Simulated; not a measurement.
# NBiCa3, PBE: a self-consistent calculation at fixed positions

Program: an electronic-structure code (development build), plane waves with its own PAW datasets. The cell is disordered. It was generated, and needn't be a real material.

## Input

Lengths are in Å, energies in eV and positions fractional. Keys for the starting density, mixing and convergence are left out.

```yaml
crystal:
  lattice:
    - [5.876606, -0.100371, 0.605946]
    - [0.133049, 4.668112, 0.453116]
    - [-1.297667, -0.445145, 4.713371]
  atoms:
    - { symbol: "N", position: [0.194313, 0.398674, 0.491239] }
    - { symbol: Bi, position: [0.420167, 0.859391, 0.816893] }
    - { symbol: Ca, position: [0.554476, 0.36695, 0.241463] }
    - { symbol: Ca, position: [0.014123, 0.358441, 0.944746] }
    - { symbol: Ca, position: [0.929288, 0.858615, 0.467406] }
kpoints:
  mp_grid: { grid: [3, 4, 4], shift: [0.5, 0.5, 0.0] }
magnetization:
  spin_polarized: false
scf:
  occupations: { method: fermi_dirac }
  lower_state_search: "off"
hamiltonian:
  pseudopotentials: { kind: paw }
  xc: pbe
basis:
  ecutwfc: 420
```

## Result

- Free energy: -18231.0755 eV per cell, -3646.2151 eV per atom (its zero depends on the PAW datasets)
- Energy extrapolated to zero smearing: -18231.0393 eV per cell
- Valence electrons: 50
- k-points at the start of the run: 24
- Spin: not polarised

Electrons near each atom are the smooth valence density's integral over a sphere (radii in Å: N 1.02, Bi 1.40, Ca 1.40). The spheres may overlap, only waves up to 11 Å⁻¹ are summed, and the values aren't ionic charges.

| Atom | Electrons |
|---|---|
| N 1 | 4.47 |
| Bi 2 | 12.87 |
| Ca 3 | 8.48 |
| Ca 4 | 8.46 |
| Ca 5 | 8.47 |

Long-wave Fourier components of the smooth valence density, as its integral over the cell times exp(-iG·r), in electrons:

| h k l | d, Å | Re | Im |
|---|---|---|---|
| 1 0 0 | 5.828 | -1.55 | -4.88 |
| 0 0 1 | 4.843 | 0.34 | 3.68 |
| 0 1 0 | 4.691 | -1.40 | 0.57 |
| 1 0 -1 | 4.065 | -12.6 | -0.54 |
| 1 1 0 | 3.692 | -2.50 | -2.54 |
| 1 -1 0 | 3.618 | -3.03 | 4.06 |
| 1 0 1 | 3.458 | 1.92 | -1.68 |
| 0 1 -1 | 3.372 | 6.06 | -11.6 |
| 0 1 1 | 3.367 | -10.5 | 3.08 |
| 1 1 -1 | 3.096 | -15.1 | -6.51 |
| 1 -1 -1 | 3.048 | -2.02 | 15.5 |
| 2 0 0 | 2.914 | 14.7 | 3.96 |
| 1 1 1 | 2.799 | 9.20 | -20.3 |
| 1 -1 1 | 2.769 | -19.8 | -5.95 |

This state isn't known to be the ground state.
